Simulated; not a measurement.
# PdLi2O2, a composed functional: a self-consistent calculation at fixed positions

Program: an electronic-structure code (development build), plane waves with its own PAW datasets. The cell is strained, with displaced atoms. It was generated, and needn't be a real material.

## Input

Lengths are in Å, energies in eV and positions fractional. Keys for the starting density, mixing and convergence are left out.

```yaml
crystal:
  lattice:
    - [-0.145507, 2.85662, 0.00237]
    - [3.999588, -0.182923, -0.000226]
    - [1.927324, 1.333122, -4.761932]
  atoms:
    - { symbol: Pd, position: [0.008706, 0.993275, 0.99362], spin: 1.0 }
    - { symbol: Li, position: [0.251454, 0.260198, 0.481443] }
    - { symbol: Li, position: [0.726886, 0.721635, 0.532636] }
    - { symbol: O, position: [0.623719, 0.127339, 0.695381] }
    - { symbol: O, position: [0.379422, 0.880348, 0.267348] }
kpoints:
  mp_grid: { grid: [4, 3, 2], shift: [0, 0, 0] }
magnetization:
  spin_polarized: true
scf:
  occupations: { method: methfessel_paxton, width: 0.0303 }
hamiltonian:
  pseudopotentials: { kind: paw }
  xc:
    exchange: pbe
    correlation: pbe
    exx: { coeff: 0.276, omega: 0.297 }
basis:
  ecutwfc: 420
```

## Result

The hybrid ran on the mesh above. Its free energy and density were then corrected to a 7×5×4 mesh, by adding the change that a PBE run showed between the two meshes.

- Free energy: -8520.7679 eV per cell, -1704.1536 eV per atom (its zero depends on the PAW datasets)
- Valence electrons: 36
- k-points at the start of the run: 14
- Spin: collinear, with every site's spin moment under 0.01 μB

Electrons near each atom are the smooth valence density's integral over a sphere (radii in Å: Pd 1.40, Li 1.40, O 0.95). The spheres may overlap, only waves up to 11 Å⁻¹ are summed, and the values aren't ionic charges.

| Atom | Electrons |
|---|---|
| Pd 1 | 17.91 |
| Li 2 | 4.30 |
| Li 3 | 3.59 |
| O 4 | 5.81 |
| O 5 | 5.80 |

Long-wave Fourier components of the smooth valence density, as the integral over the cell of the density times exp(-iG·r), in electrons:

| h k l | d, Å | Re | Im |
|---|---|---|---|
| 0 0 1 | 4.763 | 7.82 | 0.52 |
| 0 1 0 | 3.676 | 19.9 | 0.31 |
| 0 1 1 | 3.676 | 18.2 | 1.61 |
| 1 0 0 | 2.729 | 4.40 | -0.55 |
| 1 0 1 | 2.727 | 6.18 | -0.63 |
| 0 1 -1 | 2.483 | 4.00 | 1.04 |
| 0 1 2 | 2.483 | 3.00 | -0.39 |
| 1 -1 0 | 2.430 | 5.20 | -1.00 |
| 0 0 2 | 2.381 | 6.08 | -1.10 |
| 1 1 1 | 2.218 | 5.09 | -0.06 |
| 1 -1 -1 | 2.166 | 6.69 | -1.47 |
| 1 -1 1 | 2.163 | 6.87 | -0.15 |
| 1 0 -1 | 2.121 | 14.5 | -1.41 |
| 1 0 2 | 2.118 | 15.1 | 1.60 |

This state isn't known to be the ground state.
